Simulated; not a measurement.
# S4Mo4GeI2La2, r2SCAN: a self-consistent calculation at fixed positions

Program: an electronic-structure code (development build), plane waves with its own PAW datasets. The cell is a stack of two films. It was generated, and needn't be a real material.

## Input

Lengths are in Å, energies in eV and positions fractional. Keys for the starting density, mixing and convergence are left out.

```yaml
crystal:
  lattice:
    - [4.09962, 0.126323, -0.099907]
    - [1.94041, -3.384407, -0.118702]
    - [-0.574497, 0.456479, 22.310523]
  atoms:
    - { symbol: S, position: [0.681258, 0.267581, 0.163253] }
    - { symbol: S, position: [0.660133, 0.251323, 0.365731] }
    - { symbol: S, position: [0.682703, 0.249687, 0.074165] }
    - { symbol: S, position: [0.700619, 0.268186, 0.266293] }
    - { symbol: Mo, position: [0.030974, 0.599521, 0.020959] }
    - { symbol: Mo, position: [0.017514, 0.581749, 0.218864] }
    - { symbol: Mo, position: [0.347268, 0.918686, 0.122195] }
    - { symbol: Mo, position: [0.33178, 0.924487, 0.316549] }
    - { symbol: Ge, position: [0.49306, 0.562038, 0.699731] }
    - { symbol: I, position: [0.152004, 0.236664, 0.902493] }
    - { symbol: I, position: [0.856881, 0.896116, 0.494659] }
    - { symbol: La, position: [0.163002, 0.200237, 0.603598] }
    - { symbol: La, position: [0.853426, 0.887502, 0.787832] }
kpoints:
  mp_grid: { grid: [5, 5, 1], shift: [0.5, 0.5, 0.5] }
magnetization:
  spin_polarized: false
scf:
  occupations: { method: fermi_dirac }
  lower_state_search: "off"
hamiltonian:
  pseudopotentials: { kind: paw }
  xc: r2scan
basis:
  ecutwfc: 500
```

## Result

- Free energy: -55380.7436 eV per cell, -4260.0572 eV per atom (its zero depends on the PAW datasets)
- Energy extrapolated to zero smearing: -55380.5408 eV per cell
- Valence electrons: 150
- k-points at the start of the run: 13
- Spin: not polarised

Electrons near each atom are the smooth valence density's integral over a sphere (radii in Å: S 1.32, Mo 1.40, Ge 1.40, I 1.40, La 1.40). The spheres may overlap, only waves up to 11 Å⁻¹ are summed, and the values aren't ionic charges.

| Atom | Electrons |
|---|---|
| S 1 | 6.09 |
| S 2 | 5.44 |
| S 3 | 5.88 |
| S 4 | 5.82 |
| Mo 5 | 12.38 |
| Mo 6 | 12.65 |
| Mo 7 | 12.72 |
| Mo 8 | 12.54 |
| Ge 9 | 12.96 |
| I 10 | 15.15 |
| I 11 | 15.12 |
| La 12 | 8.17 |
| La 13 | 8.21 |

Long-wave Fourier components of the smooth valence density, as its integral over the cell times exp(-iG·r), in electrons:

| h k l | d, Å | Re | Im |
|---|---|---|---|
| 0 0 1 | 22.275 | 11.1 | -16.3 |
| 0 0 2 | 11.137 | -8.82 | -11.5 |
| 0 0 3 | 7.425 | -1.57 | 3.77 |
| 0 0 4 | 5.569 | 6.03 | -0.73 |
| 0 0 5 | 4.455 | -26.7 | 0.83 |
| 0 0 6 | 3.712 | 8.05 | -7.61 |
| 1 0 0 | 3.619 | 11.9 | -7.32 |
| 1 0 -1 | 3.585 | 7.76 | -14.1 |
| 1 0 1 | 3.558 | 8.42 | -14.4 |
| 1 0 -2 | 3.466 | 18.5 | -5.49 |
| 0 1 0 | 3.440 | 5.33 | 3.40 |
| 0 1 -1 | 3.422 | -16.4 | 0.33 |
| 1 1 0 | 3.420 | -4.70 | 0.19 |
| 1 0 2 | 3.418 | 20.7 | 10.9 |

This state isn't known to be the ground state.
